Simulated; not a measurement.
# Hf4Si4S4, PBE: a self-consistent calculation at fixed positions

Program: an electronic-structure code (development build), plane waves with its own PAW datasets. The cell is a slab in vacuum. It was generated, and needn't be a real material.

## Input

Lengths are in Å, energies in eV and positions fractional. Keys for the starting density, mixing and convergence are left out.

```yaml
crystal:
  lattice:
    - [7.737892, 0.0, 0.0]
    - [0.147341, -3.483071, 0.0]
    - [0.0, 0.0, 18.306263]
  atoms:
    - { symbol: Hf, position: [0.28963, 0.509622, 0.051898] }
    - { symbol: Hf, position: [0.245933, 0.540492, 0.24102] }
    - { symbol: Hf, position: [0.743809, 0.997037, 0.139992] }
    - { symbol: Hf, position: [0.737507, 0.054322, 0.333499] }
    - { symbol: Si, position: [0.018475, 0.986222, 0.038902] }
    - { symbol: Si, position: [0.01515, 0.971179, 0.230788] }
    - { symbol: Si, position: [0.945528, 0.500693, 0.151953] }
    - { symbol: Si, position: [0.033073, 0.494536, 0.337867] }
    - { symbol: S, position: [0.569088, 0.591624, 0.057616] }
    - { symbol: S, position: [0.613353, 0.478606, 0.236098] }
    - { symbol: S, position: [0.413314, 0.050295, 0.141502] }
    - { symbol: S, position: [0.342609, 0.959494, 0.330349] }
kpoints:
  mp_grid: { grid: [3, 5, 1], shift: [0.0, 0.5, 0.0] }
magnetization:
  spin_polarized: false
scf:
  occupations: { method: fermi_dirac, width: 0.0321 }
  lower_state_search: "off"
hamiltonian:
  pseudopotentials: { kind: paw }
  xc: pbe
basis:
  ecutwfc: 420
```

## Result

- Free energy: -69037.9331 eV per cell, -5753.1611 eV per atom (its zero depends on the PAW datasets)
- Energy extrapolated to zero smearing: -69037.9311 eV per cell
- Valence electrons: 144
- k-points at the start of the run: 8
- Spin: not polarised

Electrons near each atom are the smooth valence density's integral over a sphere (radii in Å: Hf 1.40, Si 1.40, S 1.32). The spheres may overlap, only waves up to 11 Å⁻¹ are summed, and the values aren't ionic charges.

| Atom | Electrons |
|---|---|
| Hf 1 | 24.25 |
| Hf 2 | 24.48 |
| Hf 3 | 24.49 |
| Hf 4 | 23.82 |
| Si 5 | 3.16 |
| Si 6 | 4.09 |
| Si 7 | 4.07 |
| Si 8 | 3.31 |
| S 9 | 5.67 |
| S 10 | 5.48 |
| S 11 | 5.58 |
| S 12 | 5.40 |

Long-wave Fourier components of the smooth valence density, as the integral over the cell of the density times exp(-iG·r), in electrons:

| h k l | d, Å | Re | Im |
|---|---|---|---|
| 0 0 1 | 18.306 | 40.5 | -105 |
| 0 0 2 | 9.153 | -30.3 | -28.6 |
| 1 0 0 | 7.731 | -11.3 | -1.17 |
| 1 0 1 | 7.122 | -2.00 | -10.4 |
| 1 0 -1 | 7.122 | -13.5 | -22.3 |
| 0 0 3 | 6.102 | 14.6 | -9.34 |
| 1 0 2 | 5.906 | -13.1 | -3.51 |
| 1 0 -2 | 5.906 | 5.30 | -15.5 |
| 1 0 3 | 4.790 | 9.43 | -1.18 |
| 1 0 -3 | 4.790 | -15.6 | -15.4 |
| 0 0 4 | 4.577 | -5.14 | -32.7 |
| 1 0 4 | 3.938 | -4.88 | -40.4 |
| 1 0 -4 | 3.938 | 8.26 | -56.5 |
| 2 0 0 | 3.865 | -67.1 | 3.88 |

This state isn't known to be the ground state.
